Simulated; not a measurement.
# Ag4Be8, PBE: a self-consistent calculation at fixed positions

Program: an electronic-structure code (development build), plane waves with its own PAW datasets. The cell is strained, with displaced atoms. It was generated, and needn't be a real material.

## Input

Lengths are in Å, energies in eV and positions fractional. Keys for the starting density, mixing and convergence are left out.

```yaml
crystal:
  lattice:
    - [-2.996251, 6.197794, 3.182317]
    - [3.021577, 0.03913, 3.129382]
    - [3.044995, 3.115412, 0.015713]
  atoms:
    - { symbol: Ag, position: [0.965971, 0.949919, 0.029969] }
    - { symbol: Ag, position: [0.473118, 0.501791, 0.003391] }
    - { symbol: Ag, position: [0.124269, 0.375977, 0.265796] }
    - { symbol: Ag, position: [0.608608, 0.848268, 0.31514] }
    - { symbol: Be, position: [0.299307, 0.890026, 0.642825] }
    - { symbol: Be, position: [0.847021, 0.458898, 0.582389] }
    - { symbol: Be, position: [0.068762, 0.709924, 0.615243] }
    - { symbol: Be, position: [0.568886, 0.160734, 0.609695] }
    - { symbol: Be, position: [0.308077, 0.928163, 0.136191] }
    - { symbol: Be, position: [0.803773, 0.401343, 0.136153] }
    - { symbol: Be, position: [0.2854, 0.389844, 0.684935] }
    - { symbol: Be, position: [0.803977, 0.92283, 0.625689] }
kpoints:
  mp_grid: { grid: [3, 5, 5], shift: [0.0, 0.0, 0.5] }
magnetization:
  spin_polarized: false
scf:
  occupations: { method: fermi_dirac }
  lower_state_search: "off"
hamiltonian:
  pseudopotentials: { kind: paw }
  xc: pbe
basis:
  ecutwfc: 420
```

## Result

- Free energy: -31101.5549 eV per cell, -2591.7962 eV per atom (its zero depends on the PAW datasets)
- Energy extrapolated to zero smearing: -31101.5319 eV per cell
- Valence electrons: 92
- k-points at the start of the run: 38
- Spin: not polarised

Electrons near each atom are the smooth valence density's integral over a sphere (radii in Å: Ag 1.40, Be 1.31). The spheres may overlap, only waves up to 11 Å⁻¹ are summed, and the values aren't ionic charges.

| Atom | Electrons |
|---|---|
| Ag 1 | 18.61 |
| Ag 2 | 18.57 |
| Ag 3 | 18.63 |
| Ag 4 | 18.58 |
| Be 5 | 2.54 |
| Be 6 | 2.55 |
| Be 7 | 2.50 |
| Be 8 | 2.37 |
| Be 9 | 2.42 |
| Be 10 | 2.37 |
| Be 11 | 2.39 |
| Be 12 | 2.46 |

Long-wave Fourier components of the smooth valence density, as its integral over the cell times exp(-iG·r), in electrons:

| h k l | d, Å | Re | Im |
|---|---|---|---|
| 1 0 0 | 7.136 | -0.73 | -0.76 |
| 0 1 0 | 3.742 | -2.33 | 6.48 |
| 1 0 1 | 3.731 | 1.96 | -4.56 |
| 0 1 1 | 3.682 | -2.18 | 0.85 |
| 1 1 1 | 3.588 | 28.3 | 31.8 |
| 2 0 0 | 3.568 | 26.2 | -15.2 |
| 0 0 1 | 3.565 | 18.3 | -27.4 |
| 1 -1 0 | 3.529 | 25.6 | 26.8 |
| 1 1 0 | 3.135 | -1.56 | 5.18 |
| 2 0 1 | 3.097 | -0.72 | 10.8 |
| 1 -1 -1 | 3.027 | 1.15 | -2.08 |
| 2 1 1 | 2.877 | -0.43 | 2.59 |
| 1 0 -1 | 2.831 | 2.95 | -0.12 |
| 2 -1 0 | 2.790 | 0.71 | -3.13 |

This state isn't known to be the ground state.
